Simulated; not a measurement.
# B2LuY4Cl4, a composed functional: a self-consistent calculation at fixed positions

Program: an electronic-structure code (development build), plane waves with its own PAW datasets. The cell is a stack of two films. It was generated, and needn't be a real material.

## Input

Lengths are in Å, energies in eV and positions fractional. Keys for the starting density, mixing and convergence are left out.

```yaml
crystal:
  lattice:
    - [3.791209, -0.001654, 0.006039]
    - [-0.001551, 3.546437, 0.004881]
    - [0.032106, 0.027657, 20.134145]
  atoms:
    - { symbol: B, position: [0.683253, 0.161291, 0.109648] }
    - { symbol: B, position: [0.688848, 0.628552, 0.063443] }
    - { symbol: Lu, position: [0.182503, 0.179285, 0.020073] }
    - { symbol: "Y", position: [0.130254, 0.513909, 0.207959] }
    - { symbol: "Y", position: [0.163903, 0.480786, 0.408102] }
    - { symbol: "Y", position: [0.156329, 0.487894, 0.61371] }
    - { symbol: "Y", position: [0.114081, 0.513183, 0.826646] }
    - { symbol: Cl, position: [0.630661, 0.012625, 0.310593] }
    - { symbol: Cl, position: [0.644154, 0.004493, 0.515443] }
    - { symbol: Cl, position: [0.660101, 0.001967, 0.718219] }
    - { symbol: Cl, position: [0.678667, 0.004852, 0.926784] }
kpoints:
  mp_grid: { grid: [5, 5, 1], shift: [0.5, 0.0, 0.0] }
magnetization:
  spin_polarized: false
scf:
  occupations: { method: fermi_dirac }
  lower_state_search: "off"
hamiltonian:
  pseudopotentials: { kind: paw }
  xc: { exchange: rpbe, correlation: lda }
basis:
  ecutwfc: 420
```

## Result

- Free energy: -35158.6030 eV per cell, -3196.2366 eV per atom (its zero depends on the PAW datasets)
- Energy extrapolated to zero smearing: -35158.4478 eV per cell
- Valence electrons: 103
- k-points at the start of the run: 13
- Spin: not polarised

Electrons near each atom are the smooth valence density's integral over a sphere (radii in Å: B 1.15, Lu 1.40, Y 1.40, Cl 1.28). The spheres may overlap, only waves up to 11 Å⁻¹ are summed, and the values aren't ionic charges.

| Atom | Electrons |
|---|---|
| B 1 | 2.57 |
| B 2 | 2.62 |
| Lu 3 | 22.90 |
| Y 4 | 8.78 |
| Y 5 | 8.87 |
| Y 6 | 8.85 |
| Y 7 | 8.85 |
| Cl 8 | 6.24 |
| Cl 9 | 6.23 |
| Cl 10 | 6.22 |
| Cl 11 | 6.31 |

Long-wave Fourier components of the smooth valence density, as its integral over the cell times exp(-iG·r), in electrons:

| h k l | d, Å | Re | Im |
|---|---|---|---|
| 0 0 1 | 20.134 | 15.6 | -1.74 |
| 0 0 2 | 10.067 | 16.4 | -2.50 |
| 0 0 3 | 6.711 | 15.9 | -4.20 |
| 0 0 4 | 5.034 | 11.9 | -8.81 |
| 0 0 5 | 4.027 | 22.1 | -14.6 |
| 1 0 0 | 3.791 | 12.6 | -19.3 |
| 1 0 1 | 3.728 | 3.52 | -11.0 |
| 1 0 -1 | 3.724 | 10.8 | -10.4 |
| 1 0 2 | 3.552 | -1.12 | -13.4 |
| 0 1 0 | 3.546 | 0.64 | -18.0 |
| 1 0 -2 | 3.544 | 6.76 | -10.0 |
| 0 1 1 | 3.494 | 7.02 | -13.9 |
| 0 1 -1 | 3.491 | 12.7 | -16.4 |
| 0 0 6 | 3.356 | 9.94 | -14.7 |

This state isn't known to be the ground state.
